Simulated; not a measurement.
# In8Ru2La2, PBEsol: a self-consistent calculation at fixed positions

Program: an electronic-structure code (development build), plane waves with its own PAW datasets. The cell is a known structure type with other elements put in, then strained and with its atoms displaced. It was generated, and needn't be a real material.

## Input

Lengths are in Å, energies in eV and positions fractional. Keys for the starting density, mixing and convergence are left out.

```yaml
crystal:
  lattice:
    - [4.461276, 0.038037, -0.02258]
    - [2.158948, -8.523852, 0.147455]
    - [0.03638, 0.135697, -7.295297]
  atoms:
    - { symbol: In, position: [0.503068, 0.992539, 0.995569] }
    - { symbol: In, position: [0.512772, 0.005117, 0.495603] }
    - { symbol: Ru, position: [0.771887, 0.45657, 0.754403] }
    - { symbol: Ru, position: [0.230066, 0.549633, 0.248103] }
    - { symbol: In, position: [0.308718, 0.370855, 0.950227] }
    - { symbol: In, position: [0.68969, 0.626517, 0.449953] }
    - { symbol: In, position: [0.67239, 0.617878, 0.053376] }
    - { symbol: In, position: [0.308947, 0.378459, 0.553121] }
    - { symbol: La, position: [0.101974, 0.775387, 0.752823] }
    - { symbol: La, position: [0.883089, 0.230302, 0.249899] }
    - { symbol: In, position: [0.920884, 0.158238, 0.755708] }
    - { symbol: In, position: [0.065557, 0.846312, 0.24729] }
kpoints:
  mp_grid: { grid: [4, 2, 3], shift: [0.5, 0.0, 0.0] }
magnetization:
  spin_polarized: false
scf:
  occupations: { method: fermi_dirac }
  lower_state_search: "off"
hamiltonian:
  pseudopotentials: { kind: paw }
  xc: pbesol
basis:
  ecutwfc: 420
```

## Result

- Free energy: -68162.6684 eV per cell, -5680.2224 eV per atom (its zero depends on the PAW datasets)
- Energy extrapolated to zero smearing: -68162.5653 eV per cell
- Valence electrons: 158
- k-points at the start of the run: 12
- Spin: not polarised

Electrons near each atom are the smooth valence density's integral over a sphere (radii in Å: In 1.40, Ru 1.40, La 1.40). The spheres may overlap, only waves up to 11 Å⁻¹ are summed, and the values aren't ionic charges.

| Atom | Electrons |
|---|---|
| In 1 | 11.47 |
| In 2 | 11.46 |
| Ru 3 | 15.30 |
| Ru 4 | 15.31 |
| In 5 | 11.67 |
| In 6 | 11.65 |
| In 7 | 11.72 |
| In 8 | 11.64 |
| La 9 | 8.19 |
| La 10 | 8.19 |
| In 11 | 11.58 |
| In 12 | 11.59 |

Long-wave Fourier components of the smooth valence density, as its integral over the cell times exp(-iG·r), in electrons:

| h k l | d, Å | Re | Im |
|---|---|---|---|
| 0 1 0 | 8.537 | -22.9 | 0.16 |
| 0 0 1 | 7.291 | 1.36 | -0.04 |
| 0 1 -1 | 5.649 | -20.2 | -0.08 |
| 0 1 1 | 5.446 | 19.7 | -0.09 |
| 1 0 0 | 4.333 | -3.99 | 1.65 |
| 1 1 0 | 4.298 | -3.39 | 0.93 |
| 0 2 0 | 4.269 | 21.1 | 0.14 |
| 1 0 1 | 3.756 | -13.7 | -0.35 |
| 0 2 -1 | 3.745 | 10.9 | 1.62 |
| 1 1 -1 | 3.703 | -12.4 | -0.94 |
| 1 1 1 | 3.703 | 15.2 | -2.95 |
| 1 0 -1 | 3.695 | 13.0 | -1.31 |
| 0 0 2 | 3.646 | -5.29 | 1.27 |
| 0 2 1 | 3.626 | -10.2 | 1.41 |

This state isn't known to be the ground state.
